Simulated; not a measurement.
# Fe4Cl4O4, r2SCAN +U: a self-consistent calculation at fixed positions

Program: an electronic-structure code (development build), plane waves with its own PAW datasets. The cell matches entry 2106381 of the Crystallography Open Database, at 0.982 times its volume per atom.

## Input

Lengths are in Å, energies in eV and positions fractional. Keys for the starting density, mixing and convergence are left out.

```yaml
crystal:
  lattice:
    - [3.75749008, 7.86985421, 0.0]
    - [0.0, 7.86985421, 3.28233657]
    - [3.75749008, 0.0, 3.28233657]
  atoms:
    - { symbol: Fe, position: [0.30784, 0.80784, 0.94216] }
    - { symbol: Fe, position: [0.80784, 0.30784, 0.44216] }
    - { symbol: Fe, position: [0.19216, 0.69216, 0.55784] }
    - { symbol: Fe, position: [0.69216, 0.19216, 0.05784] }
    - { symbol: Cl, position: [0.165015, 0.165015, 0.084985] }
    - { symbol: Cl, position: [0.665015, 0.665015, 0.584985] }
    - { symbol: Cl, position: [0.334985, 0.334985, 0.415015] }
    - { symbol: Cl, position: [0.834985, 0.834985, 0.915015] }
    - { symbol: O, position: [0.47584, 0.47584, 0.77416] }
    - { symbol: O, position: [0.97584, 0.97584, 0.27416] }
    - { symbol: O, position: [0.02416, 0.02416, 0.72584] }
    - { symbol: O, position: [0.52416, 0.52416, 0.22584] }
kpoints:
  mp_grid: { grid: [4, 4, 4], shift: [0.0, 0.0, 0.0] }
magnetization:
  spin_polarized: true
scf:
  occupations: { method: fermi_dirac, width: 0.0478 }
hamiltonian:
  pseudopotentials: { kind: paw }
  xc: r2scan
  hubbard:
    projectors: all-electron-ortho-atomic
    sites: [{ species: Fe, l: d, u_eff: 5.94 }]
basis:
  ecutwfc: 500
```

## Result

- Free energy: -24550.4895 eV per cell, -2045.8741 eV per atom (its zero depends on the PAW datasets)
- Energy extrapolated to zero smearing: -24550.4895 eV per cell
- Valence electrons: 116
- k-points at the start of the run: 36 (the crystal's symmetry wasn't imposed)
- Spin: collinear
- Total spin moment of the cell: about 0.0 μB

Electrons near each atom are the smooth valence density's integral over a sphere (radii in Å: Fe 1.40, Cl 1.28, O 0.95). The spheres may overlap, only waves up to 11 Å⁻¹ are summed, and the values aren't ionic charges. The spin moments are the program's own, from other spheres that don't overlap.

| Atom | Electrons | Spin moment, μB |
|---|---|---|
| Fe 1 | 15.58 | 3.99 |
| Fe 2 | 15.58 | -3.99 |
| Fe 3 | 15.58 | 3.99 |
| Fe 4 | 15.58 | -3.99 |
| Cl 5 | 6.30 | 0.00 |
| Cl 6 | 6.30 | 0.00 |
| Cl 7 | 6.30 | 0.00 |
| Cl 8 | 6.30 | 0.00 |
| O 9 | 5.82 | 0.00 |
| O 10 | 5.82 | 0.00 |
| O 11 | 5.82 | 0.00 |
| O 12 | 5.82 | 0.00 |

Long-wave Fourier components of the smooth valence density, as its integral over the cell times exp(-iG·r), in electrons:

| h k l | d, Å | Re | Im |
|---|---|---|---|
| 1 1 0 | 7.870 | 54.3 | 0.00 |
| 2 2 0 | 3.935 | 12.5 | 0.00 |
| 0 1 -1 | 3.391 | 39.8 | 0.00 |
| 2 1 1 | 3.391 | -39.8 | 0.00 |
| 1 0 -1 | 3.029 | -22.4 | 0.00 |
| 1 2 1 | 3.029 | 22.4 | 0.00 |
| 1 2 -1 | 2.717 | 22.1 | 0.00 |
| 3 2 1 | 2.717 | -22.1 | 0.00 |
| 3 3 0 | 2.623 | -2.08 | 0.00 |
| 2 1 -1 | 2.521 | -57.5 | 0.00 |
| 2 3 1 | 2.521 | 57.5 | 0.00 |
| 1 1 2 | 2.472 | 13.7 | 0.00 |
| 1 -1 0 | 2.472 | -13.7 | 0.00 |
| 0 0 2 | 2.358 | 18.4 | 0.00 |

This state isn't known to be the ground state.
